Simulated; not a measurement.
# ReAg2Cl6, PBE: a self-consistent calculation at fixed positions

Program: an electronic-structure code (development build), plane waves with its own PAW datasets. The cell matches entry 4508861 of the Crystallography Open Database, at 1.022 times its volume per atom.

## Input

Lengths are in Å, energies in eV and positions fractional. Keys for the starting density, mixing and convergence are left out.

```yaml
crystal:
  lattice:
    - [6.620128, 0.0, 0.0]
    - [-3.310064, 5.733204, 0.0]
    - [-3.310064, 1.911068, 5.61673]
  atoms:
    - { symbol: Re, position: [0.5, 0.5, 0.5001] }
    - { symbol: Ag, position: [0.7657, 0.2343, 0.297] }
    - { symbol: Ag, position: [0.2343, 0.7657, 0.703] }
    - { symbol: Cl, position: [0.37217, 0.26833, 0.25641] }
    - { symbol: Cl, position: [0.73167, 0.84743, 0.25641] }
    - { symbol: Cl, position: [0.15257, 0.62783, 0.25641] }
    - { symbol: Cl, position: [0.62783, 0.73167, 0.74359] }
    - { symbol: Cl, position: [0.26833, 0.15257, 0.74359] }
    - { symbol: Cl, position: [0.84743, 0.37217, 0.74359] }
kpoints:
  mp_grid: { grid: [4, 4, 3], shift: [0.0, 0.0, 0.5] }
magnetization:
  spin_polarized: false
scf:
  occupations: { method: fermi_dirac, width: 0.0282 }
  lower_state_search: "off"
hamiltonian:
  pseudopotentials: { kind: paw }
  xc: pbe
basis:
  ecutwfc: 420
```

## Result

- Free energy: -32530.3179 eV per cell, -3614.4798 eV per atom (its zero depends on the PAW datasets)
- Energy extrapolated to zero smearing: -32530.3028 eV per cell
- Valence electrons: 95
- k-points at the start of the run: 26
- Spin: not polarised

Electrons near each atom are the smooth valence density's integral over a sphere (radii in Å: Re 1.40, Ag 1.40, Cl 1.28). The spheres may overlap, only waves up to 11 Å⁻¹ are summed, and the values aren't ionic charges.

| Atom | Electrons |
|---|---|
| Re 1 | 13.61 |
| Ag 2 | 17.86 |
| Ag 3 | 17.86 |
| Cl 4 | 6.23 |
| Cl 5 | 6.23 |
| Cl 6 | 6.23 |
| Cl 7 | 6.23 |
| Cl 8 | 6.23 |
| Cl 9 | 6.23 |

Long-wave Fourier components of the smooth valence density, as its integral over the cell times exp(-iG·r), in electrons:

| h k l | d, Å | Re | Im |
|---|---|---|---|
| 0 0 1 | 5.617 | -23.3 | 0.01 |
| 0 1 0 | 5.428 | -11.5 | 0.00 |
| 1 0 0 | 5.428 | -11.5 | 0.00 |
| 1 -1 -1 | 5.428 | -11.5 | -0.01 |
| 0 1 1 | 4.740 | -13.9 | -0.01 |
| 1 0 -1 | 4.740 | -13.9 | 0.01 |
| 1 -1 0 | 4.740 | -13.9 | 0.00 |
| 0 1 -1 | 3.395 | 30.0 | 0.01 |
| 1 0 1 | 3.395 | 30.0 | -0.01 |
| 1 -1 -2 | 3.395 | 30.0 | 0.01 |
| 1 1 0 | 3.310 | 25.4 | 0.00 |
| 1 -2 -1 | 3.310 | 25.4 | 0.01 |
| 2 -1 -1 | 3.310 | 25.4 | 0.01 |
| 0 1 2 | 2.905 | 5.11 | 0.01 |

This state isn't known to be the ground state.
